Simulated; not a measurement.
# Tl3FEu2, r2SCAN: a self-consistent calculation at fixed positions

Program: an electronic-structure code (development build), plane waves with its own PAW datasets. The cell is a crystal's, with a point defect. It was generated, and needn't be a real material.

## Input

Lengths are in Å, energies in eV and positions fractional. Keys for the starting density, mixing and convergence are left out.

```yaml
crystal:
  lattice:
    - [4.946965, 0.019051, 0.009459]
    - [-2.456983, 4.269407, -0.014001]
    - [0.014961, -0.016935, 7.777741]
  atoms:
    - { symbol: Tl, position: [0.332021, 0.665996, 0.441265] }
    - { symbol: F, position: [0.681431, 0.337053, 0.950069] }
    - { symbol: Tl, position: [0.343065, 0.678776, 0.048024] }
    - { symbol: Tl, position: [0.669627, 0.338158, 0.535857] }
    - { symbol: Eu, position: [0.970805, 0.971637, 0.266207] }
    - { symbol: Eu, position: [0.000335, 0.015883, 0.734056] }
kpoints:
  mp_grid: { grid: [4, 4, 3], shift: [0.5, 0.0, 0.5] }
magnetization:
  spin_polarized: false
scf:
  occupations: { method: fermi_dirac }
hamiltonian:
  pseudopotentials: { kind: paw }
  xc: r2scan
basis:
  ecutwfc: 500
```

## Result

- Free energy: -52732.0291 eV per cell, -8788.6715 eV per atom (its zero depends on the PAW datasets)
- Energy extrapolated to zero smearing: -52731.8524 eV per cell
- Valence electrons: 80
- k-points at the start of the run: 24
- Spin: not polarised

Electrons near each atom are the smooth valence density's integral over a sphere (radii in Å: Tl 1.40, F 0.96, Eu 1.40). The spheres may overlap, only waves up to 11 Å⁻¹ are summed, and the values aren't ionic charges.

| Atom | Electrons |
|---|---|
| Tl 1 | 11.50 |
| F 2 | 6.61 |
| Tl 3 | 11.28 |
| Tl 4 | 11.47 |
| Eu 5 | 14.77 |
| Eu 6 | 14.67 |

Long-wave Fourier components of the smooth valence density, as its integral over the cell times exp(-iG·r), in electrons:

| h k l | d, Å | Re | Im |
|---|---|---|---|
| 0 0 1 | 7.778 | -7.79 | -2.98 |
| 1 0 0 | 4.297 | 7.47 | 0.33 |
| 0 1 0 | 4.279 | 7.41 | 4.03 |
| 1 -1 0 | 4.269 | 6.94 | 3.86 |
| 0 0 2 | 3.889 | 3.69 | 0.80 |
| 1 0 1 | 3.763 | -7.43 | -0.67 |
| 1 0 -1 | 3.759 | 4.80 | -3.41 |
| 0 1 -1 | 3.756 | -11.9 | 1.68 |
| 1 -1 1 | 3.751 | 5.35 | 3.14 |
| 0 1 1 | 3.742 | 10.8 | 3.17 |
| 1 -1 -1 | 3.733 | -8.71 | 1.57 |
| 1 0 2 | 2.885 | -28.1 | -1.27 |
| 0 1 -2 | 2.884 | -27.5 | 0.37 |
| 1 -1 2 | 2.883 | -29.1 | -1.54 |

This state isn't known to be the ground state.
